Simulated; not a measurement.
# V2N4Ca2, PBE with spin-orbit coupling: a self-consistent calculation at fixed positions

Program: an electronic-structure code (development build), plane waves with its own PAW datasets. The cell is a known structure type with other elements put in, at an estimated volume. It was generated, and needn't be a real material.

## Input

Lengths are in Å, energies in eV and positions fractional. Keys for the starting density, mixing and convergence are left out.

```yaml
crystal:
  lattice:
    - [3.17403249, 0.0, 0.0]
    - [-1.58701625, 2.74879894, 0.0]
    - [-3.17403249, 1.83253196, 11.01781785]
  atoms:
    - { symbol: V, position: [0.5, 0.5, 0.25], spin: 2, spin_axis: [-0.27335, 0.15782, 0.94888] }
    - { symbol: V, position: [0.5, 0.5, 0.75], spin: -2, spin_axis: [-0.27335, 0.15782, 0.94888] }
    - { symbol: "N", position: [0.2418, 0.7582, 0.3627] }
    - { symbol: "N", position: [0.2418, 0.7582, 0.8627] }
    - { symbol: "N", position: [0.7582, 0.2418, 0.1373] }
    - { symbol: "N", position: [0.7582, 0.2418, 0.6373] }
    - { symbol: Ca, position: [0.0, 0.0, 0.0] }
    - { symbol: Ca, position: [0.0, 0.0, 0.5] }
kpoints:
  mp_grid: { grid: [7, 7, 2], shift: [0.5, 0.5, 0.5] }
magnetization:
  noncollinear: true
  spin_orbit: true
scf:
  occupations: { method: cold, width: 0.0206 }
hamiltonian:
  pseudopotentials: { kind: paw_fr }
  xc: pbe
basis:
  ecutwfc: 420
```

## Result

- Free energy: -11001.4906 eV per cell, -1375.1863 eV per atom (its zero depends on the PAW datasets)
- Energy extrapolated to zero smearing: -11001.4908 eV per cell
- Valence electrons: 66
- k-points at the start of the run: 49
- Spin: spinor wavefunctions
- Total spin moment of the cell: about (0.0, 0.0, 0.0) μB

Electrons near each atom are the smooth valence density's integral over a sphere (radii in Å: V 1.40, N 1.02, Ca 1.40). The spheres may overlap, only waves up to 11 Å⁻¹ are summed, and the values aren't ionic charges. The spin moments are the program's own, under a smooth weight round each atom that overlaps its neighbours', so an atom can show some of a neighbour's spin and they needn't add up to the total.

| Atom | Electrons | Spin moment (x, y, z), μB |
|---|---|---|
| V 1 | 12.15 | -0.27, 0.13, 0.87 |
| V 2 | 12.15 | 0.27, -0.13, -0.87 |
| N 3 | 4.78 | 0.01, 0.00, -0.02 |
| N 4 | 4.78 | -0.01, 0.00, 0.02 |
| N 5 | 4.78 | 0.01, 0.00, -0.02 |
| N 6 | 4.78 | -0.01, 0.00, 0.02 |
| Ca 7 | 8.88 | 0.00, 0.00, 0.00 |
| Ca 8 | 8.88 | 0.00, 0.00, 0.00 |

Long-wave Fourier components of the smooth valence density, as its integral over the cell times exp(-iG·r), in electrons:

| h k l | d, Å | Re | Im |
|---|---|---|---|
| 0 0 2 | 5.509 | -8.64 | 0.00 |
| 0 0 4 | 2.755 | 13.6 | 0.00 |
| 0 1 0 | 2.712 | -4.20 | 0.00 |
| 1 -1 -2 | 2.712 | -4.20 | 0.00 |
| 1 0 0 | 2.712 | -4.20 | 0.00 |
| 0 1 2 | 2.608 | 12.8 | 0.00 |
| 1 -1 0 | 2.608 | 12.8 | 0.00 |
| 1 0 -2 | 2.608 | 12.8 | 0.00 |
| 0 1 -2 | 2.289 | 31.8 | 0.00 |
| 1 -1 -4 | 2.289 | 31.8 | 0.00 |
| 1 0 2 | 2.289 | 31.8 | 0.00 |
| 0 1 4 | 2.114 | -2.07 | 0.00 |
| 1 -1 2 | 2.114 | -2.07 | 0.00 |
| 1 0 -4 | 2.114 | -2.07 | 0.00 |

This state isn't known to be the ground state.
